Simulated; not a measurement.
# Sn4Er4Co4, PBE: a self-consistent calculation at fixed positions

Program: an electronic-structure code (development build), plane waves with its own PAW datasets. The cell is a crystal's, with a point defect. It was generated, and needn't be a real material.

## Input

Lengths are in Å, energies in eV and positions fractional. Keys for the starting density, mixing and convergence are left out.

```yaml
crystal:
  lattice:
    - [6.854904, -0.219755, -0.172117]
    - [-0.139119, 4.5619, -0.015591]
    - [-0.180454, -0.025822, 7.689192]
  atoms:
    - { symbol: Sn, position: [0.747988, 0.262859, 0.646986] }
    - { symbol: Sn, position: [0.755672, 0.70995, 0.163744] }
    - { symbol: Sn, position: [0.240957, 0.279429, 0.884891] }
    - { symbol: Er, position: [0.264164, 0.759951, 0.360683] }
    - { symbol: Co, position: [0.137267, 0.235972, 0.571693] }
    - { symbol: Co, position: [0.342636, 0.736161, 0.051929] }
    - { symbol: Co, position: [0.641792, 0.266643, 0.926636] }
    - { symbol: Co, position: [0.841627, 0.765412, 0.436316] }
    - { symbol: Sn, position: [0.001109, 0.259765, 0.191959] }
    - { symbol: Er, position: [0.465042, 0.7593, 0.701903] }
    - { symbol: Er, position: [0.525927, 0.283076, 0.318236] }
    - { symbol: Er, position: [0.963111, 0.742241, 0.79156] }
kpoints:
  mp_grid: { grid: [3, 4, 3], shift: [0.5, 0.5, 0.0] }
magnetization:
  spin_polarized: false
scf:
  occupations: { method: fermi_dirac }
  lower_state_search: "off"
hamiltonian:
  pseudopotentials: { kind: paw }
  xc: pbe
basis:
  ecutwfc: 420
```

## Result

- Free energy: -92943.6507 eV per cell, -7745.3042 eV per atom (its zero depends on the PAW datasets)
- Energy extrapolated to zero smearing: -92942.4920 eV per cell
- Valence electrons: 212
- k-points at the start of the run: 18
- Spin: not polarised

Electrons near each atom are the smooth valence density's integral over a sphere (radii in Å: Sn 1.40, Er 1.40, Co 1.39). The spheres may overlap, only waves up to 11 Å⁻¹ are summed, and the values aren't ionic charges.

| Atom | Electrons |
|---|---|
| Sn 1 | 12.60 |
| Sn 2 | 12.65 |
| Sn 3 | 12.50 |
| Er 4 | 20.31 |
| Co 5 | 16.48 |
| Co 6 | 16.58 |
| Co 7 | 16.60 |
| Co 8 | 16.75 |
| Sn 9 | 12.30 |
| Er 10 | 20.12 |
| Er 11 | 20.19 |
| Er 12 | 20.14 |

Long-wave Fourier components of the smooth valence density, as its integral over the cell times exp(-iG·r), in electrons:

| h k l | d, Å | Re | Im |
|---|---|---|---|
| 0 0 1 | 7.682 | -9.07 | 3.57 |
| 1 0 0 | 6.839 | -7.93 | -3.75 |
| 1 0 -1 | 5.237 | -6.46 | -6.48 |
| 1 0 1 | 4.988 | -12.6 | 7.65 |
| 0 1 0 | 4.555 | -8.75 | 14.5 |
| 0 1 -1 | 3.934 | -8.52 | -7.12 |
| 1 -1 0 | 3.906 | -5.92 | -7.78 |
| 0 1 1 | 3.902 | -5.48 | -0.91 |
| 0 0 2 | 3.841 | -17.3 | 14.8 |
| 1 1 0 | 3.686 | 13.6 | 1.05 |
| 1 -1 -1 | 3.510 | -4.23 | -0.93 |
| 1 -1 1 | 3.454 | -18.1 | 0.83 |
| 1 0 -2 | 3.421 | -1.52 | -1.80 |
| 2 0 0 | 3.420 | -6.18 | 8.82 |

This state isn't known to be the ground state.
